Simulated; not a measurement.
# Sr2CaTeO6, a composed functional: a self-consistent calculation at fixed positions

Program: an electronic-structure code (development build), plane waves with its own PAW datasets. The cell is a known structure type with other elements put in, at an estimated volume. It was generated, and needn't be a real material.

## Input

Lengths are in Å, energies in eV and positions fractional. Keys for the starting density, mixing and convergence are left out.

```yaml
crystal:
  lattice:
    - [0.0, 4.11242, 4.11242]
    - [4.11242, 0.0, 4.11242]
    - [4.11242, 4.11242, 0.0]
  atoms:
    - { symbol: Sr, position: [0.25, 0.25, 0.25] }
    - { symbol: Sr, position: [0.75, 0.75, 0.75] }
    - { symbol: Ca, position: [0.0, 0.0, 0.0] }
    - { symbol: Te, position: [0.5, 0.5, 0.5] }
    - { symbol: O, position: [0.731, 0.269, 0.269] }
    - { symbol: O, position: [0.269, 0.731, 0.269] }
    - { symbol: O, position: [0.269, 0.731, 0.731] }
    - { symbol: O, position: [0.731, 0.269, 0.731] }
    - { symbol: O, position: [0.269, 0.269, 0.731] }
    - { symbol: O, position: [0.731, 0.731, 0.269] }
kpoints:
  mp_grid: { grid: [4, 4, 4], shift: [0.0, 0.0, 0.0] }
magnetization:
  spin_polarized: false
scf:
  occupations: { method: fermi_dirac }
  lower_state_search: "off"
hamiltonian:
  pseudopotentials: { kind: paw }
  xc:
    exchange: { pbe: { weight: 1.0, kappa: 0.855, mu: 0.1265 } }
    correlation: pbe
basis:
  ecutwfc: 420
```

## Result

- Free energy: -19028.8250 eV per cell, -1902.8825 eV per atom (its zero depends on the PAW datasets)
- Energy extrapolated to zero smearing: -19028.8250 eV per cell
- Valence electrons: 82
- k-points at the start of the run: 8
- Spin: not polarised

Electrons near each atom are the smooth valence density's integral over a sphere (radii in Å: Sr 1.40, Ca 1.40, Te 1.40, O 0.95). The spheres may overlap, only waves up to 11 Å⁻¹ are summed, and the values aren't ionic charges.

| Atom | Electrons |
|---|---|
| Sr 1 | 7.96 |
| Sr 2 | 7.96 |
| Ca 3 | 8.95 |
| Te 4 | 15.71 |
| O 5 | 5.74 |
| O 6 | 5.74 |
| O 7 | 5.74 |
| O 8 | 5.74 |
| O 9 | 5.74 |
| O 10 | 5.74 |

Long-wave Fourier components of the smooth valence density, as the integral over the cell of the density times exp(-iG·r), in electrons:

| h k l | d, Å | Re | Im |
|---|---|---|---|
| 0 0 1 | 4.749 | -8.50 | 0.00 |
| 0 1 0 | 4.749 | -8.50 | 0.00 |
| 1 0 0 | 4.749 | -8.50 | 0.00 |
| 1 1 1 | 4.749 | -8.50 | 0.00 |
| 0 1 1 | 4.112 | 16.7 | 0.00 |
| 1 0 1 | 4.112 | 16.7 | 0.00 |
| 1 1 0 | 4.112 | 16.7 | 0.00 |
| 0 1 -1 | 2.908 | 14.9 | 0.00 |
| 1 0 -1 | 2.908 | 14.9 | 0.00 |
| 1 1 2 | 2.908 | 14.9 | 0.00 |
| 1 2 1 | 2.908 | 14.9 | 0.00 |
| 1 -1 0 | 2.908 | 14.9 | 0.00 |
| 2 1 1 | 2.908 | 14.9 | 0.00 |
| 0 1 2 | 2.480 | -2.07 | 0.00 |

This state isn't known to be the ground state.
